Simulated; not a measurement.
# As2Ag2K4, HSE06: a self-consistent calculation at fixed positions

Program: an electronic-structure code (development build), plane waves with its own PAW datasets. The cell is a known structure type with other elements put in, at an estimated volume. It was generated, and needn't be a real material.

## Input

Lengths are in Å, energies in eV and positions fractional. Keys for the starting density, mixing and convergence are left out.

```yaml
crystal:
  lattice:
    - [4.902158, 3.843595, 0.0]
    - [4.902158, -3.843595, 0.0]
    - [0.0, 0.0, -5.958722]
  atoms:
    - { symbol: As, position: [0.24794, 0.75206, 0.75] }
    - { symbol: As, position: [0.75206, 0.24794, 0.25] }
    - { symbol: Ag, position: [0.5, 0.5, 0.0] }
    - { symbol: Ag, position: [0.5, 0.5, 0.5] }
    - { symbol: K, position: [0.69043, 0.96835, 0.75] }
    - { symbol: K, position: [0.30957, 0.03165, 0.25] }
    - { symbol: K, position: [0.96835, 0.69043, 0.25] }
    - { symbol: K, position: [0.03165, 0.30957, 0.75] }
kpoints:
  mp_grid: { grid: [2, 2, 2], shift: [0, 0, 0] }
magnetization:
  spin_polarized: false
scf:
  occupations: { method: gaussian, width: 0.0388 }
hamiltonian:
  pseudopotentials: { kind: paw }
  xc: hse06
basis:
  ecutwfc: 420
```

## Result

The hybrid ran on the mesh above. Its free energy and density were then corrected to a 3×3×3 mesh, by adding the change that a PBE run showed between the two meshes.

- Free energy: -31060.0862 eV per cell, -3882.5108 eV per atom (its zero depends on the PAW datasets)
- Valence electrons: 104
- k-points at the start of the run: 6
- Spin: not polarised

Electrons near each atom are the smooth valence density's integral over a sphere (radii in Å: As 1.40, Ag 1.40, K 1.40). The spheres may overlap, only waves up to 11 Å⁻¹ are summed, and the values aren't ionic charges.

| Atom | Electrons |
|---|---|
| As 1 | 14.19 |
| As 2 | 14.19 |
| Ag 3 | 18.23 |
| Ag 4 | 18.23 |
| K 5 | 7.85 |
| K 6 | 7.85 |
| K 7 | 7.85 |
| K 8 | 7.85 |

Long-wave Fourier components of the smooth valence density, as the integral over the cell of the density times exp(-iG·r), in electrons:

| h k l | d, Å | Re | Im |
|---|---|---|---|
| 0 1 0 | 6.049 | -24.5 | 0.00 |
| 1 0 0 | 6.049 | -24.5 | 0.00 |
| 1 1 0 | 4.902 | 43.2 | 0.00 |
| 0 1 1 | 4.245 | -15.1 | 0.00 |
| 0 1 -1 | 4.245 | 15.1 | 0.00 |
| 1 0 1 | 4.245 | 15.1 | 0.00 |
| 1 0 -1 | 4.245 | -15.1 | 0.00 |
| 1 -1 0 | 3.844 | 1.50 | 0.00 |
| 1 -1 1 | 3.230 | -20.5 | 0.00 |
| 1 -1 -1 | 3.230 | 20.5 | 0.00 |
| 0 2 0 | 3.025 | 7.19 | 0.00 |
| 2 0 0 | 3.025 | 7.19 | 0.00 |
| 1 2 0 | 3.008 | -38.0 | 0.00 |
| 2 1 0 | 3.008 | -38.0 | 0.00 |

This state isn't known to be the ground state.
